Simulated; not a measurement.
# SeP, r2SCAN: a self-consistent calculation at fixed positions

Program: an electronic-structure code (development build), plane waves with its own PAW datasets. The cell is a known structure type with other elements put in, then strained and with its atoms displaced. It was generated, and needn't be a real material.

## Input

Lengths are in Å, energies in eV and positions fractional. Keys for the starting density, mixing and convergence are left out.

```yaml
crystal:
  lattice:
    - [-0.042717, 2.847809, 2.88474]
    - [2.827821, -0.042681, 2.884704]
    - [2.805896, 2.825848, -0.020756]
  atoms:
    - { symbol: Se, position: [0.978747, 0.955969, 0.05928] }
    - { symbol: P, position: [0.558184, 0.527763, 0.440531] }
kpoints:
  mp_grid: { grid: [5, 5, 6], shift: [0.0, 0.0, 0.0] }
magnetization:
  spin_polarized: false
scf:
  occupations: { method: fermi_dirac, width: 0.0136 }
  lower_state_search: "off"
hamiltonian:
  pseudopotentials: { kind: paw }
  xc: r2scan
basis:
  ecutwfc: 500
```

## Result

- Free energy: -6236.1345 eV per cell, -3118.0673 eV per atom (its zero depends on the PAW datasets)
- Energy extrapolated to zero smearing: -6236.1340 eV per cell
- Valence electrons: 21
- k-points at the start of the run: 76
- Spin: not polarised

Electrons near each atom are the smooth valence density's integral over a sphere (radii in Å: Se 1.40, P 1.39). The spheres may overlap, only waves up to 11 Å⁻¹ are summed, and the values aren't ionic charges.

| Atom | Electrons |
|---|---|
| Se 1 | 14.79 |
| P 2 | 4.06 |

Long-wave Fourier components of the smooth valence density, as the integral over the cell of the density times exp(-iG·r), in electrons:

| h k l | d, Å | Re | Im |
|---|---|---|---|
| 1 0 0 | 3.332 | 9.48 | 2.26 |
| 0 1 0 | 3.332 | 9.04 | 3.50 |
| 0 0 1 | 3.297 | 8.78 | -4.85 |
| 1 1 1 | 3.265 | 9.41 | 0.78 |
| 1 1 0 | 2.895 | 11.1 | 3.45 |
| 1 0 1 | 2.858 | 11.6 | -2.47 |
| 0 1 1 | 2.838 | 11.7 | -0.72 |
| 0 1 -1 | 2.041 | 6.60 | 4.62 |
| 1 -1 0 | 2.037 | 8.13 | -1.19 |
| 1 0 -1 | 2.034 | 7.15 | 3.61 |
| 2 1 1 | 2.026 | 8.09 | 1.18 |
| 1 2 1 | 2.019 | 7.82 | 2.32 |
| 1 1 2 | 1.991 | 7.51 | -2.48 |
| 2 1 0 | 1.744 | 5.72 | 3.41 |

This state isn't known to be the ground state.
